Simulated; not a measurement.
# Pb6Co3S5, PBE: a self-consistent calculation at fixed positions

Program: an electronic-structure code (development build), plane waves with its own PAW datasets. The system is an isolated atom, molecule or cluster in a periodic box.

## Input

Lengths are in Å, energies in eV and positions fractional. Keys for the starting density, mixing and convergence are left out.

```yaml
crystal:
  lattice:
    - [14.863152, 0.0, 0.0]
    - [0.0, 14.728767, 0.0]
    - [0.0, 0.0, 15.463063]
  atoms:
    - { symbol: Pb, position: [0.434737414, 0.302936455, 0.407931171] }
    - { symbol: Pb, position: [0.300197461, 0.498412499, 0.467340586] }
    - { symbol: Co, position: [0.670016183, 0.436756086, 0.511942734] }
    - { symbol: Pb, position: [0.695033259, 0.501831952, 0.366563833] }
    - { symbol: S, position: [0.661030964, 0.38446295, 0.653037727] }
    - { symbol: Co, position: [0.533482762, 0.629636, 0.571344532] }
    - { symbol: Pb, position: [0.440297304, 0.392083044, 0.614913743] }
    - { symbol: Pb, position: [0.560753408, 0.697063545, 0.425346862] }
    - { symbol: S, position: [0.520112567, 0.485662923, 0.504639719] }
    - { symbol: S, position: [0.527621729, 0.576664005, 0.711449111] }
    - { symbol: S, position: [0.561436068, 0.431904838, 0.288550889] }
    - { symbol: Co, position: [0.43714179, 0.47158753, 0.379207747] }
    - { symbol: S, position: [0.424870604, 0.62635023, 0.349310061] }
    - { symbol: Pb, position: [0.699802539, 0.590270865, 0.574143937] }
kpoints:
  mp_grid: { grid: [1, 1, 1], shift: [0.0, 0.0, 0.0] }
magnetization:
  spin_polarized: false
scf:
  occupations: { method: fermi_dirac, width: 0.0962 }
  lower_state_search: "off"
hamiltonian:
  pseudopotentials: { kind: paw }
  xc: pbe
total_charge: -1
basis:
  ecutwfc: 420
```

## Result

- Free energy: -91320.9936 eV per cell, -6522.9281 eV per atom (its zero depends on the PAW datasets)
- Energy extrapolated to zero smearing: -91320.6488 eV per cell
- Valence electrons: 166
- k-points at the start of the run: 1
- Spin: not polarised

Electrons near each atom are the smooth valence density's integral over a sphere (radii in Å: Pb 1.40, Co 1.39, S 1.32). The spheres may overlap, only waves up to 11 Å⁻¹ are summed, and the values aren't ionic charges.

| Atom | Electrons |
|---|---|
| Pb 1 | 11.96 |
| Pb 2 | 11.98 |
| Co 3 | 16.65 |
| Pb 4 | 12.07 |
| S 5 | 5.06 |
| Co 6 | 16.60 |
| Pb 7 | 11.93 |
| Pb 8 | 12.05 |
| S 9 | 5.40 |
| S 10 | 5.06 |
| S 11 | 5.18 |
| Co 12 | 16.80 |
| S 13 | 5.20 |
| Pb 14 | 12.04 |

Long-wave Fourier components of the smooth valence density, as its integral over the cell times exp(-iG·r), in electrons:

| h k l | d, Å | Re | Im |
|---|---|---|---|
| 0 0 1 | 15.463 | -128 | -14.1 |
| 1 0 0 | 14.863 | -116 | 25.6 |
| 0 1 0 | 14.729 | -127 | 1.66 |
| 1 0 1 | 10.716 | 78.7 | -8.83 |
| 1 0 -1 | 10.716 | 95.8 | -29.7 |
| 0 1 1 | 10.665 | 92.8 | 6.96 |
| 0 1 -1 | 10.665 | 101 | -12.7 |
| 1 1 0 | 10.462 | 72.3 | -23.7 |
| 1 -1 0 | 10.462 | 95.9 | -19.1 |
| 1 1 1 | 8.665 | -42.0 | 12.8 |
| 1 1 -1 | 8.665 | -60.6 | 24.6 |
| 1 -1 1 | 8.665 | -70.9 | 6.77 |
| 1 -1 -1 | 8.665 | -74.5 | 18.4 |
| 0 0 2 | 7.731 | 50.2 | 17.3 |

This state isn't known to be the ground state.
